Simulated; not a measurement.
# F6KVCs2, r2SCAN: a self-consistent calculation at fixed positions

Program: an electronic-structure code (development build), plane waves with its own PAW datasets. The cell is strained, with displaced atoms. It was generated, and needn't be a real material.

## Input

Lengths are in Å, energies in eV and positions fractional. Keys for the starting density, mixing and convergence are left out.

```yaml
crystal:
  lattice:
    - [-0.009284, 4.559223, 4.565543]
    - [4.623187, -0.089703, 4.645961]
    - [4.509162, 4.525617, 0.024322]
  atoms:
    - { symbol: F, position: [0.795796, 0.223297, 0.217707] }
    - { symbol: F, position: [0.212867, 0.793478, 0.202784] }
    - { symbol: F, position: [0.21501, 0.769879, 0.795549] }
    - { symbol: F, position: [0.787005, 0.228341, 0.762866] }
    - { symbol: F, position: [0.193311, 0.221205, 0.785794] }
    - { symbol: F, position: [0.789218, 0.786827, 0.215251] }
    - { symbol: K, position: [0.505577, 0.511018, 0.485139] }
    - { symbol: V, position: [0.009681, 0.998202, 0.990025] }
    - { symbol: Cs, position: [0.242435, 0.264464, 0.24293] }
    - { symbol: Cs, position: [0.740795, 0.753462, 0.755188] }
kpoints:
  mp_grid: { grid: [4, 4, 4], shift: [0.0, 0.0, 0.0] }
magnetization:
  spin_polarized: false
scf:
  occupations: { method: gaussian, width: 0.0421 }
  lower_state_search: "off"
hamiltonian:
  pseudopotentials: { kind: paw }
  xc: r2scan
basis:
  ecutwfc: 500
```

## Result

- Free energy: -20702.7494 eV per cell, -2070.2749 eV per atom (its zero depends on the PAW datasets)
- Energy extrapolated to zero smearing: -20702.7288 eV per cell
- Valence electrons: 82
- k-points at the start of the run: 36
- Spin: not polarised

Electrons near each atom are the smooth valence density's integral over a sphere (radii in Å: F 0.96, K 1.40, V 1.40, Cs 1.40). The spheres may overlap, only waves up to 11 Å⁻¹ are summed, and the values aren't ionic charges.

| Atom | Electrons |
|---|---|
| F 1 | 6.72 |
| F 2 | 6.75 |
| F 3 | 6.74 |
| F 4 | 6.72 |
| F 5 | 6.75 |
| F 6 | 6.73 |
| K 7 | 7.88 |
| V 8 | 12.77 |
| Cs 9 | 6.69 |
| Cs 10 | 6.69 |

Long-wave Fourier components of the smooth valence density, as its integral over the cell times exp(-iG·r), in electrons:

| h k l | d, Å | Re | Im |
|---|---|---|---|
| 0 1 0 | 5.402 | 10.6 | 0.38 |
| 1 0 0 | 5.278 | 13.8 | -0.21 |
| 1 1 1 | 5.263 | 12.0 | 0.36 |
| 0 0 1 | 5.226 | 12.6 | 0.11 |
| 1 1 0 | 4.592 | 20.6 | -2.54 |
| 1 0 1 | 4.586 | 20.1 | -1.81 |
| 0 1 1 | 4.569 | 19.9 | 1.83 |
| 1 -1 0 | 3.281 | 11.4 | 1.13 |
| 1 2 1 | 3.276 | 11.4 | -0.59 |
| 0 1 -1 | 3.264 | 11.4 | 1.08 |
| 2 1 1 | 3.226 | 12.3 | -2.48 |
| 1 0 -1 | 3.203 | 11.9 | -3.31 |
| 1 1 2 | 3.194 | 10.9 | 0.87 |
| 1 2 0 | 2.801 | -1.15 | 0.19 |

This state isn't known to be the ground state.
